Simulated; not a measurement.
# FeIr3, PBE +U: a self-consistent calculation at fixed positions

Program: an electronic-structure code (development build), plane waves with its own PAW datasets. The cell is a known structure type with other elements put in, at an estimated volume. It was generated, and needn't be a real material.

## Input

Lengths are in Å, energies in eV and positions fractional. Keys for the starting density, mixing and convergence are left out.

```yaml
crystal:
  lattice:
    - [3.79767, 0.0, 0.0]
    - [0.0, 3.79767, 0.0]
    - [0.0, 0.0, 3.79767]
  atoms:
    - { symbol: Fe, position: [0.0, 0.0, 0.0], spin: 4.0 }
    - { symbol: Ir, position: [0.0, 0.5, 0.5], spin: 1.0 }
    - { symbol: Ir, position: [0.5, 0.0, 0.5], spin: 1.0 }
    - { symbol: Ir, position: [0.5, 0.5, 0.0], spin: 1.0 }
kpoints:
  mp_grid: { grid: [5, 5, 5], shift: [0.0, 0.0, 0.0] }
magnetization:
  spin_polarized: true
scf:
  occupations: { method: fermi_dirac, width: 0.1064 }
hamiltonian:
  pseudopotentials: { kind: paw }
  xc: pbe
  hubbard:
    sites:
      - { species: Fe, l: d, u_eff: 5.73 }
      - { species: Ir, l: d, u_eff: 1.4 }
    projectors: all-electron-ortho-atomic
basis:
  ecutwfc: 420
```

## Result

- Free energy: -40280.0713 eV per cell, -10070.0178 eV per atom (its zero depends on the PAW datasets)
- Energy extrapolated to zero smearing: -40280.0101 eV per cell
- Valence electrons: 67
- k-points at the start of the run: 63 (the crystal's symmetry wasn't imposed)
- Spin: collinear
- Total spin moment of the cell: about 3.6 μB

Electrons near each atom are the smooth valence density's integral over a sphere (radii in Å: Fe 1.40, Ir 1.40). The spheres may overlap, only waves up to 11 Å⁻¹ are summed, and the values aren't ionic charges. The spin moments are the program's own, from other spheres that don't overlap.

| Atom | Electrons | Spin moment, μB |
|---|---|---|
| Fe 1 | 15.72 | 3.46 |
| Ir 2 | 16.26 | 0.15 |
| Ir 3 | 16.29 | 0.02 |
| Ir 4 | 16.29 | 0.02 |

Long-wave Fourier components of the smooth valence density, as its integral over the cell times exp(-iG·r), in electrons:

| h k l | d, Å | Re | Im |
|---|---|---|---|
| 0 0 1 | 3.798 | 0.68 | 0.00 |
| 0 1 0 | 3.798 | 0.68 | 0.00 |
| 1 0 0 | 3.798 | 0.69 | 0.00 |
| 0 1 1 | 2.685 | 1.70 | 0.00 |
| 0 1 -1 | 2.685 | 1.70 | 0.00 |
| 1 0 1 | 2.685 | 1.75 | 0.00 |
| 1 0 -1 | 2.685 | 1.75 | 0.00 |
| 1 1 0 | 2.685 | 1.75 | 0.00 |
| 1 -1 0 | 2.685 | 1.75 | 0.00 |
| 1 1 1 | 2.193 | 29.0 | 0.00 |
| 1 1 -1 | 2.193 | 29.0 | 0.00 |
| 1 -1 1 | 2.193 | 29.0 | 0.00 |
| 1 -1 -1 | 2.193 | 29.0 | 0.00 |
| 0 0 2 | 1.899 | 23.3 | 0.00 |

This state isn't known to be the ground state.
